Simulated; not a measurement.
# CeB2Ir3, a composed functional: a self-consistent calculation at fixed positions

Program: an electronic-structure code (development build), plane waves with its own PAW datasets. The cell is a known structure type with other elements put in, at an estimated volume. It was generated, and needn't be a real material.

## Input

Lengths are in Å, energies in eV and positions fractional. Keys for the starting density, mixing and convergence are left out.

```yaml
crystal:
  lattice:
    - [5.275035, 0.0, 0.0]
    - [-2.637517, 4.568317, 0.0]
    - [0.0, 0.0, 3.250263]
  atoms:
    - { symbol: Ce, position: [0.0, 0.0, 0.0] }
    - { symbol: B, position: [0.3333, 0.6667, 0.0] }
    - { symbol: B, position: [0.6666, 0.3333, 0.0] }
    - { symbol: Ir, position: [0.5, 0.0, 0.5] }
    - { symbol: Ir, position: [0.5, 0.5, 0.5] }
    - { symbol: Ir, position: [0.0, 0.5, 0.5] }
kpoints:
  mp_grid: { grid: [4, 4, 6], shift: [0.0, 0.0, 0.5] }
magnetization:
  spin_polarized: false
scf:
  occupations: { method: fermi_dirac }
  lower_state_search: "off"
hamiltonian:
  pseudopotentials: { kind: paw }
  xc: { exchange: rpbe, correlation: pbe }
basis:
  ecutwfc: 420
```

## Result

- Free energy: -42749.1520 eV per cell, -7124.8587 eV per atom (its zero depends on the PAW datasets)
- Energy extrapolated to zero smearing: -42749.0698 eV per cell
- Valence electrons: 69
- k-points at the start of the run: 21
- Spin: not polarised

Electrons near each atom are the smooth valence density's integral over a sphere (radii in Å: Ce 1.40, B 1.15, Ir 1.40). The spheres may overlap, only waves up to 11 Å⁻¹ are summed, and the values aren't ionic charges.

| Atom | Electrons |
|---|---|
| Ce 1 | 9.50 |
| B 2 | 3.18 |
| B 3 | 3.18 |
| Ir 4 | 16.49 |
| Ir 5 | 16.49 |
| Ir 6 | 16.49 |

Long-wave Fourier components of the smooth valence density, as its integral over the cell times exp(-iG·r), in electrons:

| h k l | d, Å | Re | Im |
|---|---|---|---|
| 0 1 0 | 4.568 | -7.74 | 0.00 |
| 1 0 0 | 4.568 | -7.74 | 0.00 |
| 1 -1 0 | 4.568 | -7.74 | 0.00 |
| 0 0 1 | 3.250 | -23.8 | 0.00 |
| 0 1 1 | 2.648 | 11.1 | 0.00 |
| 0 1 -1 | 2.648 | 11.1 | 0.00 |
| 1 0 1 | 2.648 | 11.1 | 0.00 |
| 1 0 -1 | 2.648 | 11.1 | 0.00 |
| 1 -1 1 | 2.648 | 11.1 | 0.00 |
| 1 -1 -1 | 2.648 | 11.1 | 0.00 |
| 1 1 0 | 2.638 | -3.17 | 0.00 |
| 1 -2 0 | 2.638 | -3.17 | 0.00 |
| 2 -1 0 | 2.638 | -3.17 | 0.00 |
| 0 2 0 | 2.284 | 22.8 | 0.00 |

This state isn't known to be the ground state.
